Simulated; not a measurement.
# S6Sb2Ag2, r2SCAN with spin-orbit coupling: a self-consistent calculation at fixed positions

Program: an electronic-structure code (development build), plane waves with its own PAW datasets. The cell is a known structure type with other elements put in, then strained and with its atoms displaced. It was generated, and needn't be a real material.

## Input

Lengths are in Å, energies in eV and positions fractional. Keys for the starting density, mixing and convergence are left out.

```yaml
crystal:
  lattice:
    - [5.866577, 3.750637, -0.036998]
    - [5.874748, -3.763727, -0.075279]
    - [1.702214, -3.788484, -5.726236]
  atoms:
    - { symbol: S, position: [0.191659, 0.139409, 0.027189] }
    - { symbol: S, position: [0.813278, 0.824991, 0.961446] }
    - { symbol: Sb, position: [0.321782, 0.950581, 0.411063] }
    - { symbol: Sb, position: [0.638691, 0.104581, 0.583222] }
    - { symbol: S, position: [0.237775, 0.257648, 0.457694] }
    - { symbol: S, position: [0.709138, 0.742753, 0.519806] }
    - { symbol: S, position: [0.304798, 0.631978, 0.665261] }
    - { symbol: S, position: [0.690366, 0.354476, 0.352947] }
    - { symbol: Ag, position: [0.259256, 0.724787, 0.995425] }
    - { symbol: Ag, position: [0.728097, 0.253881, 0.020042] }
kpoints:
  mp_grid: { grid: [3, 4, 3], shift: [0.0, 0.5, 0.0] }
magnetization:
  noncollinear: true
  spin_orbit: true
scf:
  occupations: { method: fermi_dirac }
hamiltonian:
  pseudopotentials: { kind: paw_fr }
  xc: r2scan
basis:
  ecutwfc: 500
```

## Result

- Free energy: -33598.3130 eV per cell, -3359.8313 eV per atom (its zero depends on the PAW datasets)
- Energy extrapolated to zero smearing: -33598.3129 eV per cell
- Valence electrons: 104
- k-points at the start of the run: 18
- Spin: spinor wavefunctions, with every site's spin moment under 0.01 μB

Electrons near each atom are the smooth valence density's integral over a sphere (radii in Å: S 1.32, Sb 1.40, Ag 1.40). The spheres may overlap, only waves up to 11 Å⁻¹ are summed, and the values aren't ionic charges.

| Atom | Electrons |
|---|---|
| S 1 | 5.35 |
| S 2 | 5.39 |
| Sb 3 | 13.86 |
| Sb 4 | 13.89 |
| S 5 | 5.55 |
| S 6 | 5.38 |
| S 7 | 5.54 |
| S 8 | 5.89 |
| Ag 9 | 17.84 |
| Ag 10 | 17.80 |

Long-wave Fourier components of the smooth valence density, as its integral over the cell times exp(-iG·r), in electrons:

| h k l | d, Å | Re | Im |
|---|---|---|---|
| 0 1 1 | 5.919 | -19.2 | 2.21 |
| 1 0 0 | 5.874 | -17.5 | -2.05 |
| 0 0 1 | 5.690 | 6.84 | -1.95 |
| 1 1 0 | 5.611 | 25.1 | 2.08 |
| 1 0 -1 | 5.149 | 18.1 | 1.26 |
| 0 1 0 | 5.114 | 16.7 | -3.35 |
| 1 1 1 | 4.756 | 16.8 | 3.35 |
| 1 -1 -1 | 3.757 | -0.90 | 3.48 |
| 0 1 2 | 3.522 | 2.91 | 0.15 |
| 1 1 -1 | 3.512 | 40.9 | 3.72 |
| 1 0 1 | 3.492 | 6.99 | -0.23 |
| 1 2 1 | 3.473 | -25.5 | 1.16 |
| 2 1 0 | 3.466 | -23.2 | -1.57 |
| 1 -1 -2 | 3.150 | -32.6 | -6.90 |

This state isn't known to be the ground state.
